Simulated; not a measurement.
# Ni2SrBi2, PBE: a self-consistent calculation at fixed positions

Program: an electronic-structure code (development build), plane waves with its own PAW datasets. The cell is a known structure type with other elements put in, then strained and with its atoms displaced. It was generated, and needn't be a real material.

## Input

Lengths are in Å, energies in eV and positions fractional. Keys for the starting density, mixing and convergence are left out.

```yaml
crystal:
  lattice:
    - [-0.004851, 4.589229, -0.0558]
    - [4.543781, -0.004851, -0.008507]
    - [2.279742, 2.359597, -5.32793]
  atoms:
    - { symbol: Ni, position: [0.798312, 0.259282, 0.511022] }
    - { symbol: Ni, position: [0.260585, 0.757963, 0.469202] }
    - { symbol: Sr, position: [0.998084, 0.945987, 0.029613] }
    - { symbol: Bi, position: [0.377192, 0.390605, 0.271913] }
    - { symbol: Bi, position: [0.658166, 0.643058, 0.740384] }
kpoints:
  mp_grid: { grid: [4, 4, 4], shift: [0.5, 0.5, 0.0] }
magnetization:
  spin_polarized: false
scf:
  occupations: { method: fermi_dirac }
  lower_state_search: "off"
hamiltonian:
  pseudopotentials: { kind: paw }
  xc: pbe
basis:
  ecutwfc: 420
```

## Result

- Free energy: -40017.1819 eV per cell, -8003.4364 eV per atom (its zero depends on the PAW datasets)
- Energy extrapolated to zero smearing: -40017.1373 eV per cell
- Valence electrons: 76
- k-points at the start of the run: 32
- Spin: not polarised

Electrons near each atom are the smooth valence density's integral over a sphere (radii in Å: Ni 1.38, Sr 1.40, Bi 1.40). The spheres may overlap, only waves up to 11 Å⁻¹ are summed, and the values aren't ionic charges.

| Atom | Electrons |
|---|---|
| Ni 1 | 17.68 |
| Ni 2 | 17.72 |
| Sr 3 | 8.07 |
| Bi 4 | 13.18 |
| Bi 5 | 13.09 |

Long-wave Fourier components of the smooth valence density, as its integral over the cell times exp(-iG·r), in electrons:

| h k l | d, Å | Re | Im |
|---|---|---|---|
| 0 0 1 | 5.295 | -27.5 | -3.31 |
| 1 0 1 | 4.249 | -16.1 | 2.06 |
| 0 1 1 | 4.181 | -2.80 | 2.93 |
| 1 0 0 | 4.172 | -3.30 | 0.89 |
| 0 1 0 | 4.170 | -8.77 | 3.70 |
| 1 -1 0 | 3.232 | -6.16 | 1.98 |
| 1 1 1 | 3.225 | -5.55 | 1.35 |
| 1 0 2 | 2.832 | 25.1 | -4.25 |
| 0 1 2 | 2.793 | 9.07 | -2.82 |
| 0 1 -1 | 2.782 | 11.5 | 1.74 |
| 1 1 2 | 2.779 | 27.1 | -2.47 |
| 1 -1 1 | 2.777 | 28.9 | -3.80 |
| 1 0 -1 | 2.765 | 16.3 | -0.12 |
| 1 -1 -1 | 2.741 | 27.0 | -5.70 |

This state isn't known to be the ground state.
